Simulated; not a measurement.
# O8Mg2K4Si2, a composed functional: a self-consistent calculation at fixed positions

Program: an electronic-structure code (development build), plane waves with its own PAW datasets. The cell is a known structure type with other elements put in, then strained and with its atoms displaced. It was generated, and needn't be a real material.

## Input

Lengths are in Å, energies in eV and positions fractional. Keys for the starting density, mixing and convergence are left out.

```yaml
crystal:
  lattice:
    - [7.590298, 0.167616, 0.043513]
    - [0.131035, 5.988038, 0.081038]
    - [0.035603, 0.077794, 5.714751]
  atoms:
    - { symbol: O, position: [0.715932, 0.643475, 0.4251] }
    - { symbol: O, position: [0.212926, 0.397868, 0.92132] }
    - { symbol: O, position: [0.261901, 0.709695, 0.272298] }
    - { symbol: O, position: [0.767763, 0.310351, 0.838546] }
    - { symbol: Mg, position: [0.010155, 0.161064, 0.010663] }
    - { symbol: Mg, position: [0.51097, 0.799669, 0.495238] }
    - { symbol: O, position: [0.923351, 0.219903, 0.352581] }
    - { symbol: O, position: [0.436916, 0.782141, 0.848386] }
    - { symbol: O, position: [0.559211, 0.164878, 0.398971] }
    - { symbol: O, position: [0.05639, 0.836035, 0.933989] }
    - { symbol: K, position: [0.502158, 0.177558, 0.982469] }
    - { symbol: K, position: [0.00473, 0.787731, 0.478818] }
    - { symbol: K, position: [0.749127, 0.674323, 0.985837] }
    - { symbol: K, position: [0.268868, 0.327237, 0.499926] }
    - { symbol: Si, position: [0.25026, 0.750967, 0.008491] }
    - { symbol: Si, position: [0.733951, 0.337814, 0.54394] }
kpoints:
  mp_grid: { grid: [3, 3, 3], shift: [0.5, 0.5, 0.5] }
magnetization:
  spin_polarized: false
scf:
  occupations: { method: fermi_dirac }
  lower_state_search: "off"
hamiltonian:
  pseudopotentials: { kind: paw }
  xc: { exchange: r2scan, correlation: pbesol }
basis:
  ecutwfc: 500
```

## Result

- Free energy: -15895.4458 eV per cell, -993.4654 eV per atom (its zero depends on the PAW datasets)
- Energy extrapolated to zero smearing: -15895.4458 eV per cell
- Valence electrons: 112
- k-points at the start of the run: 14
- Spin: not polarised

Electrons near each atom are the smooth valence density's integral over a sphere (radii in Å: O 0.95, Mg 1.40, K 1.40, Si 1.40). The spheres may overlap, only waves up to 11 Å⁻¹ are summed, and the values aren't ionic charges.

| Atom | Electrons |
|---|---|
| O 1 | 5.75 |
| O 2 | 5.62 |
| O 3 | 5.93 |
| O 4 | 5.79 |
| Mg 5 | 9.13 |
| Mg 6 | 9.38 |
| O 7 | 5.67 |
| O 8 | 5.81 |
| O 9 | 5.66 |
| O 10 | 5.88 |
| K 11 | 8.02 |
| K 12 | 7.98 |
| K 13 | 7.95 |
| K 14 | 7.94 |
| Si 15 | 6.52 |
| Si 16 | 4.30 |

Long-wave Fourier components of the smooth valence density, as the integral over the cell of the density times exp(-iG·r), in electrons:

| h k l | d, Å | Re | Im |
|---|---|---|---|
| 1 0 0 | 7.584 | -1.06 | 0.43 |
| 0 1 0 | 5.982 | 0.27 | 2.90 |
| 0 0 1 | 5.713 | 2.82 | -1.55 |
| 1 1 0 | 4.800 | 2.37 | -5.35 |
| 1 -1 0 | 4.600 | -1.53 | 4.27 |
| 1 0 1 | 4.588 | 8.79 | -6.35 |
| 1 0 -1 | 4.539 | 9.89 | -0.55 |
| 0 1 1 | 4.188 | 3.45 | -9.58 |
| 0 1 -1 | 4.077 | 1.58 | -5.49 |
| 2 0 0 | 3.792 | 7.36 | -3.08 |
| 1 1 1 | 3.728 | 8.43 | -4.31 |
| 1 1 -1 | 3.624 | 4.12 | 0.09 |
| 1 -1 -1 | 3.607 | -0.25 | -2.75 |
| 1 -1 1 | 3.559 | 1.98 | -1.43 |

This state isn't known to be the ground state.
